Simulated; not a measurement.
# Cd6Ba2Pb2, PBE: a self-consistent calculation at fixed positions

Program: an electronic-structure code (development build), plane waves with its own PAW datasets. The cell is a known structure type with other elements put in, at an estimated volume. It was generated, and needn't be a real material.

## Input

Lengths are in Å, energies in eV and positions fractional. Keys for the starting density, mixing and convergence are left out.

```yaml
crystal:
  lattice:
    - [0.047079, 4.889345, 4.918113]
    - [0.047079, -4.889345, 4.918113]
    - [4.884928, 0.0, -4.918113]
  atoms:
    - { symbol: Cd, position: [0.7235, 0.2765, 0.0] }
    - { symbol: Cd, position: [0.2765, 0.7235, 0.0] }
    - { symbol: Ba, position: [0.2532, 0.2532, 0.0042] }
    - { symbol: Ba, position: [0.7468, 0.7468, 0.9958] }
    - { symbol: Pb, position: [0.5, 0.0, 0.5] }
    - { symbol: Pb, position: [0.0, 0.5, 0.5] }
    - { symbol: Cd, position: [0.1926, 0.1926, 0.4476] }
    - { symbol: Cd, position: [0.8074, 0.8074, 0.5524] }
    - { symbol: Cd, position: [0.285, 0.715, 0.5] }
    - { symbol: Cd, position: [0.715, 0.285, 0.5] }
kpoints:
  mp_grid: { grid: [3, 3, 4], shift: [0.0, 0.0, 0.5] }
magnetization:
  spin_polarized: false
scf:
  occupations: { method: fermi_dirac, width: 0.0218 }
  lower_state_search: "off"
hamiltonian:
  pseudopotentials: { kind: paw }
  xc: pbe
basis:
  ecutwfc: 420
```

## Result

- Free energy: -85228.1788 eV per cell, -8522.8179 eV per atom (its zero depends on the PAW datasets)
- Energy extrapolated to zero smearing: -85228.1704 eV per cell
- Valence electrons: 168
- k-points at the start of the run: 12
- Spin: not polarised

Electrons near each atom are the smooth valence density's integral over a sphere (radii in Å: Cd 1.40, Ba 1.40, Pb 1.40). The spheres may overlap, only waves up to 11 Å⁻¹ are summed, and the values aren't ionic charges.

| Atom | Electrons |
|---|---|
| Cd 1 | 19.08 |
| Cd 2 | 19.08 |
| Ba 3 | 7.48 |
| Ba 4 | 7.48 |
| Pb 5 | 12.80 |
| Pb 6 | 12.80 |
| Cd 7 | 19.09 |
| Cd 8 | 19.09 |
| Cd 9 | 19.08 |
| Cd 10 | 19.08 |

Long-wave Fourier components of the smooth valence density, as its integral over the cell times exp(-iG·r), in electrons:

| h k l | d, Å | Re | Im |
|---|---|---|---|
| 0 1 0 | 5.691 | -1.39 | 0.00 |
| 1 0 0 | 5.691 | -1.39 | 0.00 |
| 0 1 -1 | 5.655 | 0.83 | 0.00 |
| 1 0 -1 | 5.655 | 0.83 | 0.00 |
| 0 0 1 | 4.932 | -40.8 | 0.00 |
| 1 1 -1 | 4.918 | 40.1 | 0.00 |
| 1 -1 0 | 4.889 | -37.4 | 0.00 |
| 1 1 0 | 3.499 | 11.0 | 0.00 |
| 1 -1 1 | 3.472 | -3.17 | 0.00 |
| 1 -1 -1 | 3.472 | -3.17 | 0.00 |
| 0 2 -1 | 3.467 | 0.22 | 0.00 |
| 2 0 -1 | 3.467 | 0.22 | 0.00 |
| 1 1 -2 | 3.466 | 3.67 | 0.00 |
| 0 1 1 | 2.979 | -16.0 | 0.00 |

This state isn't known to be the ground state.
